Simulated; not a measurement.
# Sc4CuGe4, a composed functional: a self-consistent calculation at fixed positions

Program: an electronic-structure code (development build), plane waves with its own PAW datasets. The cell is a known structure type with other elements put in, then strained and with its atoms displaced. It was generated, and needn't be a real material.

## Input

Lengths are in Å, energies in eV and positions fractional. Keys for the starting density, mixing and convergence are left out.

```yaml
crystal:
  lattice:
    - [0.0001, 3.871656, -0.023632]
    - [4.944834, -1.935699, 0.000399]
    - [-1.919272, 1.987051, -8.413318]
  atoms:
    - { symbol: Sc, position: [0.217808, 0.88284, 0.649081] }
    - { symbol: Sc, position: [0.865568, 0.195063, 0.370415] }
    - { symbol: Sc, position: [0.752003, 0.311043, 0.856341] }
    - { symbol: Sc, position: [0.265821, 0.64655, 0.15165] }
    - { symbol: Cu, position: [0.034271, 0.03214, 0.991051] }
    - { symbol: Ge, position: [0.334305, 0.34181, 0.606526] }
    - { symbol: Ge, position: [0.590534, 0.697434, 0.380196] }
    - { symbol: Ge, position: [0.458068, 0.794942, 0.844363] }
    - { symbol: Ge, position: [0.531963, 0.187463, 0.154143] }
kpoints:
  mp_grid: { grid: [5, 4, 2], shift: [0.0, 0.0, 0.5] }
magnetization:
  spin_polarized: false
scf:
  occupations: { method: fermi_dirac }
  lower_state_search: "off"
hamiltonian:
  pseudopotentials: { kind: paw }
  xc: { exchange: { slater: 0.19, rpw86: 0.81 }, correlation: pbe }
basis:
  ecutwfc: 420
```

## Result

- Free energy: -32381.9686 eV per cell, -3597.9965 eV per atom (its zero depends on the PAW datasets)
- Energy extrapolated to zero smearing: -32381.8713 eV per cell
- Valence electrons: 119
- k-points at the start of the run: 20
- Spin: not polarised

Electrons near each atom are the smooth valence density's integral over a sphere (radii in Å: Sc 1.40, Cu 1.40, Ge 1.40). The spheres may overlap, only waves up to 11 Å⁻¹ are summed, and the values aren't ionic charges.

| Atom | Electrons |
|---|---|
| Sc 1 | 9.86 |
| Sc 2 | 9.77 |
| Sc 3 | 9.70 |
| Sc 4 | 9.66 |
| Cu 5 | 18.86 |
| Ge 6 | 13.14 |
| Ge 7 | 13.12 |
| Ge 8 | 13.38 |
| Ge 9 | 13.31 |

Long-wave Fourier components of the smooth valence density, as its integral over the cell times exp(-iG·r), in electrons:

| h k l | d, Å | Re | Im |
|---|---|---|---|
| 0 0 1 | 8.405 | 12.3 | 0.75 |
| 0 1 0 | 4.823 | 15.1 | -5.18 |
| 0 1 -1 | 4.649 | 21.1 | -5.74 |
| 0 0 2 | 4.203 | 3.92 | 2.67 |
| 0 1 1 | 3.834 | 14.5 | 0.49 |
| 0 1 -2 | 3.584 | 24.9 | -7.96 |
| 1 -1 1 | 3.579 | -2.72 | -4.13 |
| 1 0 0 | 3.569 | -14.1 | -9.17 |
| 1 0 1 | 3.467 | 21.7 | 2.15 |
| 1 -1 0 | 3.445 | 3.94 | 9.50 |
| 1 -1 2 | 3.159 | -0.26 | -0.74 |
| 1 0 -1 | 3.129 | -1.78 | -1.94 |
| 1 0 2 | 2.934 | -12.3 | -0.17 |
| 1 -1 -1 | 2.902 | -10.4 | -5.02 |

This state isn't known to be the ground state.
